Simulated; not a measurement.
# Pb2Ga4O8, PBE: a self-consistent calculation at fixed positions

Program: an electronic-structure code (development build), plane waves with its own PAW datasets. The cell is strained, with displaced atoms. It was generated, and needn't be a real material.

## Input

Lengths are in Å, energies in eV and positions fractional. Keys for the starting density, mixing and convergence are left out.

```yaml
crystal:
  lattice:
    - [-8.806422, -0.005273, 0.012733]
    - [-0.007751, -0.004118, 5.354872]
    - [-0.000978, 4.827032, 2.673719]
  atoms:
    - { symbol: Pb, position: [0.758842, 0.941526, 0.045871] }
    - { symbol: Pb, position: [0.253363, 0.041244, 0.914032] }
    - { symbol: Ga, position: [0.955572, 0.280687, 0.356939] }
    - { symbol: Ga, position: [0.047325, 0.595543, 0.69583] }
    - { symbol: Ga, position: [0.546622, 0.28711, 0.354412] }
    - { symbol: Ga, position: [0.444459, 0.636832, 0.672806] }
    - { symbol: O, position: [0.94217, 0.635447, 0.365329] }
    - { symbol: O, position: [0.0516, 0.987569, 0.612642] }
    - { symbol: O, position: [0.535681, 0.623004, 0.334497] }
    - { symbol: O, position: [0.428925, 0.983405, 0.647091] }
    - { symbol: O, position: [0.007272, 0.337754, 0.986472] }
    - { symbol: O, position: [0.496231, 0.356833, 0.999507] }
    - { symbol: O, position: [0.75215, 0.127751, 0.379705] }
    - { symbol: O, position: [0.241771, 0.515104, 0.610571] }
kpoints:
  mp_grid: { grid: [2, 4, 4], shift: [0.5, 0.0, 0.0] }
magnetization:
  spin_polarized: false
scf:
  occupations: { method: cold, width: 0.0725 }
  lower_state_search: "off"
hamiltonian:
  pseudopotentials: { kind: paw }
  xc: pbe
basis:
  ecutwfc: 420
```

## Result

- Free energy: -43485.3270 eV per cell, -3106.0948 eV per atom (its zero depends on the PAW datasets)
- Energy extrapolated to zero smearing: -43485.3270 eV per cell
- Valence electrons: 128
- k-points at the start of the run: 16
- Spin: not polarised

Electrons near each atom are the smooth valence density's integral over a sphere (radii in Å: Pb 1.40, Ga 1.40, O 0.95). The spheres may overlap, only waves up to 11 Å⁻¹ are summed, and the values aren't ionic charges.

| Atom | Electrons |
|---|---|
| Pb 1 | 11.77 |
| Pb 2 | 11.90 |
| Ga 3 | 13.06 |
| Ga 4 | 13.91 |
| Ga 5 | 13.14 |
| Ga 6 | 13.11 |
| O 7 | 5.65 |
| O 8 | 5.75 |
| O 9 | 5.68 |
| O 10 | 5.73 |
| O 11 | 5.88 |
| O 12 | 5.74 |
| O 13 | 5.63 |
| O 14 | 5.69 |

Long-wave Fourier components of the smooth valence density, as the integral over the cell of the density times exp(-iG·r), in electrons:

| h k l | d, Å | Re | Im |
|---|---|---|---|
| 1 0 0 | 8.806 | 1.10 | -2.32 |
| 0 0 1 | 4.829 | -14.1 | 4.40 |
| 0 1 0 | 4.686 | -5.27 | -9.12 |
| 0 1 1 | 4.680 | -4.97 | -4.38 |
| 2 0 0 | 4.403 | 31.0 | 3.64 |
| 1 0 -1 | 4.236 | -31.2 | -0.70 |
| 1 0 1 | 4.232 | 30.2 | 1.94 |
| 1 1 0 | 4.142 | 6.27 | 4.28 |
| 1 1 1 | 4.136 | -9.44 | -7.61 |
| 1 -1 0 | 4.132 | -6.42 | 8.30 |
| 1 -1 -1 | 4.129 | 12.1 | -0.95 |
| 2 0 -1 | 3.256 | -22.0 | 0.55 |
| 2 0 1 | 3.252 | -23.1 | -2.32 |
| 2 1 0 | 3.214 | -35.2 | -2.24 |

This state isn't known to be the ground state.
